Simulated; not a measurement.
# H4Hf2Sc6, r2SCAN: a self-consistent calculation at fixed positions

Program: an electronic-structure code (development build), plane waves with its own PAW datasets. The cell is a stack of two films. It was generated, and needn't be a real material.

## Input

Lengths are in Å, energies in eV and positions fractional. Keys for the starting density, mixing and convergence are left out.

```yaml
crystal:
  lattice:
    - [3.192038, -0.003621, 0.00047]
    - [1.502313, -3.005811, -0.054854]
    - [0.003027, 0.401817, 20.321022]
  atoms:
    - { symbol: H, position: [0.901045, 0.899206, 0.073208] }
    - { symbol: H, position: [0.251114, 0.304813, 0.213757] }
    - { symbol: H, position: [0.232017, 0.169922, 0.023307] }
    - { symbol: H, position: [0.61778, 0.588996, 0.15641] }
    - { symbol: Hf, position: [0.256349, 0.289201, 0.114161] }
    - { symbol: Hf, position: [0.6677, 0.563615, 0.255697] }
    - { symbol: Sc, position: [0.434406, 0.28167, 0.335795] }
    - { symbol: Sc, position: [0.794609, 0.595929, 0.460785] }
    - { symbol: Sc, position: [0.140391, 0.954922, 0.598649] }
    - { symbol: Sc, position: [0.479131, 0.297325, 0.702467] }
    - { symbol: Sc, position: [0.743597, 0.641215, 0.82342] }
    - { symbol: Sc, position: [0.115537, 0.929266, 0.929219] }
kpoints:
  mp_grid: { grid: [6, 6, 1], shift: [0.5, 0.0, 0.0] }
magnetization:
  spin_polarized: false
scf:
  occupations: { method: fermi_dirac, width: 0.0264 }
  lower_state_search: "off"
hamiltonian:
  pseudopotentials: { kind: paw }
  xc: r2scan
basis:
  ecutwfc: 500
```

## Result

- Free energy: -44370.8640 eV per cell, -3697.5720 eV per atom (its zero depends on the PAW datasets)
- Energy extrapolated to zero smearing: -44370.8490 eV per cell
- Valence electrons: 122
- k-points at the start of the run: 18
- Spin: not polarised

Electrons near each atom are the smooth valence density's integral over a sphere (radii in Å: H 0.66, Hf 1.40, Sc 1.40). The spheres may overlap, only waves up to 11 Å⁻¹ are summed, and the values aren't ionic charges.

| Atom | Electrons |
|---|---|
| H 1 | 0.69 |
| H 2 | 0.75 |
| H 3 | 0.69 |
| H 4 | 0.74 |
| Hf 5 | 24.04 |
| Hf 6 | 24.50 |
| Sc 7 | 10.21 |
| Sc 8 | 9.40 |
| Sc 9 | 9.57 |
| Sc 10 | 9.64 |
| Sc 11 | 9.63 |
| Sc 12 | 9.52 |

Long-wave Fourier components of the smooth valence density, as its integral over the cell times exp(-iG·r), in electrons:

| h k l | d, Å | Re | Im |
|---|---|---|---|
| 0 0 1 | 20.310 | 7.63 | -25.9 |
| 0 0 2 | 10.155 | -22.0 | -10.5 |
| 0 0 3 | 6.770 | -5.27 | 6.91 |
| 0 0 4 | 5.078 | -6.99 | -6.42 |
| 0 0 5 | 4.062 | -26.2 | -10.6 |
| 0 0 6 | 3.385 | -21.8 | 28.7 |
| 0 1 0 | 3.002 | -20.7 | -10.0 |
| 0 1 -1 | 2.987 | 12.2 | -30.6 |
| 0 1 1 | 2.954 | -7.31 | 13.7 |
| 0 1 -2 | 2.909 | 42.0 | 4.93 |
| 0 0 7 | 2.901 | 8.20 | 24.1 |
| 1 0 0 | 2.853 | -10.6 | -2.71 |
| 0 1 2 | 2.850 | 1.10 | -2.43 |
| 1 0 1 | 2.832 | 6.48 | -3.10 |

This state isn't known to be the ground state.
